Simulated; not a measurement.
# SiNiYb, a composed functional: a self-consistent calculation at fixed positions

Program: an electronic-structure code (development build), plane waves with its own PAW datasets. The cell is a known structure type with other elements put in, at an estimated volume. It was generated, and needn't be a real material.

## Input

Lengths are in Å, energies in eV and positions fractional. Keys for the starting density, mixing and convergence are left out.

```yaml
crystal:
  lattice:
    - [0.0, 2.891413, 2.891413]
    - [2.891413, 0.0, 2.891413]
    - [2.891413, 2.891413, 0.0]
  atoms:
    - { symbol: Si, position: [0.0, 0.0, 0.0] }
    - { symbol: Ni, position: [0.25, 0.25, 0.25] }
    - { symbol: Yb, position: [0.5, 0.5, 0.5] }
kpoints:
  mp_grid: { grid: [5, 5, 5], shift: [0.0, 0.0, 0.0] }
magnetization:
  spin_polarized: false
scf:
  occupations: { method: fermi_dirac }
  lower_state_search: "off"
hamiltonian:
  pseudopotentials: { kind: paw }
  xc:
    exchange: { pbe: { weight: 1.0, kappa: 1.132, mu: 0.1032 } }
    correlation: { pbe: { weight: 1.0, beta: 0.0842 } }
basis:
  ecutwfc: 420
```

## Result

- Free energy: -20030.2876 eV per cell, -6676.7625 eV per atom (its zero depends on the PAW datasets)
- Energy extrapolated to zero smearing: -20030.1866 eV per cell
- Valence electrons: 46
- k-points at the start of the run: 10
- Spin: not polarised

Electrons near each atom are the smooth valence density's integral over a sphere (radii in Å: Si 1.40, Ni 1.38, Yb 1.40). The spheres may overlap, only waves up to 11 Å⁻¹ are summed, and the values aren't ionic charges.

| Atom | Electrons |
|---|---|
| Si 1 | 3.42 |
| Ni 2 | 18.10 |
| Yb 3 | 22.41 |

Long-wave Fourier components of the smooth valence density, as the integral over the cell of the density times exp(-iG·r), in electrons:

| h k l | d, Å | Re | Im |
|---|---|---|---|
| 0 0 1 | 3.339 | -16.0 | -14.3 |
| 0 1 0 | 3.339 | -16.0 | -14.3 |
| 1 0 0 | 3.339 | -16.0 | -14.3 |
| 1 1 1 | 3.339 | -16.0 | 14.3 |
| 0 1 1 | 2.891 | 3.58 | 0.00 |
| 1 0 1 | 2.891 | 3.58 | 0.00 |
| 1 1 0 | 2.891 | 3.58 | 0.00 |
| 0 1 -1 | 2.045 | 22.7 | 0.00 |
| 1 0 -1 | 2.045 | 22.7 | 0.00 |
| 1 1 2 | 2.045 | 22.7 | 0.00 |
| 1 -1 0 | 2.045 | 22.7 | 0.00 |
| 1 2 1 | 2.045 | 22.7 | 0.00 |
| 2 1 1 | 2.045 | 22.7 | 0.00 |
| 0 1 2 | 1.744 | -10.2 | 9.13 |

This state isn't known to be the ground state. Spin polarisation was switched off, and a magnetic state may lie much lower.
